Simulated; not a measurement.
# Pt8Zr8Ge8, LDA: a self-consistent calculation at fixed positions

Program: an electronic-structure code (development build), plane waves with its own PAW datasets. The cell is strained, with displaced atoms. It was generated, and needn't be a real material.

## Input

Lengths are in Å, energies in eV and positions fractional. Keys for the starting density, mixing and convergence are left out.

```yaml
crystal:
  lattice:
    - [6.550533, 4.065807, -0.04772]
    - [-6.392599, 3.801281, 0.299634]
    - [-0.199937, 0.242864, 7.678849]
  atoms:
    - { symbol: Pt, position: [0.196801, 0.066431, 0.077347] }
    - { symbol: Pt, position: [0.68811, 0.542519, 0.049948] }
    - { symbol: Pt, position: [0.532965, 0.189362, 0.555625] }
    - { symbol: Pt, position: [0.058591, 0.693585, 0.566055] }
    - { symbol: Pt, position: [0.931543, 0.316902, 0.4266] }
    - { symbol: Pt, position: [0.443718, 0.807998, 0.444566] }
    - { symbol: Pt, position: [0.301739, 0.452891, 0.959923] }
    - { symbol: Pt, position: [0.805504, 0.941927, 0.933107] }
    - { symbol: Zr, position: [0.153239, 0.115723, 0.691769] }
    - { symbol: Zr, position: [0.643258, 0.61057, 0.687433] }
    - { symbol: Zr, position: [0.594945, 0.13951, 0.18128] }
    - { symbol: Zr, position: [0.115183, 0.63874, 0.191446] }
    - { symbol: Zr, position: [0.873529, 0.353483, 0.835504] }
    - { symbol: Zr, position: [0.369244, 0.874219, 0.831084] }
    - { symbol: Zr, position: [0.373687, 0.419907, 0.308985] }
    - { symbol: Zr, position: [0.841507, 0.890492, 0.324785] }
    - { symbol: Ge, position: [0.749637, 0.496408, 0.397378] }
    - { symbol: Ge, position: [0.239914, 0.000104, 0.399018] }
    - { symbol: Ge, position: [0.496275, 0.263754, 0.867105] }
    - { symbol: Ge, position: [0.982836, 0.746944, 0.882038] }
    - { symbol: Ge, position: [0.005182, 0.234844, 0.123908] }
    - { symbol: Ge, position: [0.50821, 0.76722, 0.094267] }
    - { symbol: Ge, position: [0.748943, 0.014798, 0.609833] }
    - { symbol: Ge, position: [0.252471, 0.490875, 0.636149] }
kpoints:
  mp_grid: { grid: [3, 3, 3], shift: [0.5, 0.0, 0.5] }
magnetization:
  spin_polarized: false
scf:
  occupations: { method: fermi_dirac }
  lower_state_search: "off"
hamiltonian:
  pseudopotentials: { kind: paw }
  xc: lda
basis:
  ecutwfc: 420
```

## Result

- Free energy: -164327.5124 eV per cell, -6846.9797 eV per atom (its zero depends on the PAW datasets)
- Energy extrapolated to zero smearing: -164327.4095 eV per cell
- Valence electrons: 352
- k-points at the start of the run: 14
- Spin: not polarised

Electrons near each atom are the smooth valence density's integral over a sphere (radii in Å: Pt 1.40, Zr 1.40, Ge 1.40). The spheres may overlap, only waves up to 11 Å⁻¹ are summed, and the values aren't ionic charges.

| Atom | Electrons |
|---|---|
| Pt 1 | 17.30 |
| Pt 2 | 17.31 |
| Pt 3 | 17.39 |
| Pt 4 | 17.32 |
| Pt 5 | 17.33 |
| Pt 6 | 17.26 |
| Pt 7 | 17.37 |
| Pt 8 | 17.35 |
| Zr 9 | 10.26 |
| Zr 10 | 10.25 |
| Zr 11 | 10.15 |
| Zr 12 | 10.11 |
| Zr 13 | 10.17 |
| Zr 14 | 10.25 |
| Zr 15 | 10.14 |
| Zr 16 | 10.15 |
| Ge 17 | 13.71 |
| Ge 18 | 13.69 |
| Ge 19 | 13.71 |
| Ge 20 | 13.64 |
| Ge 21 | 13.69 |
| Ge 22 | 13.70 |
| Ge 23 | 13.55 |
| Ge 24 | 13.45 |

Long-wave Fourier components of the smooth valence density, as the integral over the cell of the density times exp(-iG·r), in electrons:

| h k l | d, Å | Re | Im |
|---|---|---|---|
| 0 0 1 | 7.659 | 1.74 | 1.21 |
| 1 0 0 | 6.841 | -3.98 | -0.77 |
| 0 1 0 | 6.584 | -0.69 | -2.49 |
| 1 -1 0 | 6.460 | 1.30 | -3.84 |
| 0 1 1 | 5.210 | -5.36 | -0.78 |
| 1 0 1 | 5.174 | -1.20 | -2.15 |
| 1 -1 -1 | 5.077 | 37.4 | 3.65 |
| 1 0 -1 | 5.033 | 0.84 | 1.42 |
| 1 -1 1 | 4.810 | 48.6 | 7.49 |
| 0 1 -1 | 4.800 | 0.20 | 0.86 |
| 1 1 0 | 3.925 | -0.81 | -0.36 |
| 2 -1 0 | 3.846 | -1.29 | 0.55 |
| 0 0 2 | 3.829 | 46.8 | 1.51 |
| 1 -2 0 | 3.709 | 2.61 | 3.28 |

This state isn't known to be the ground state.
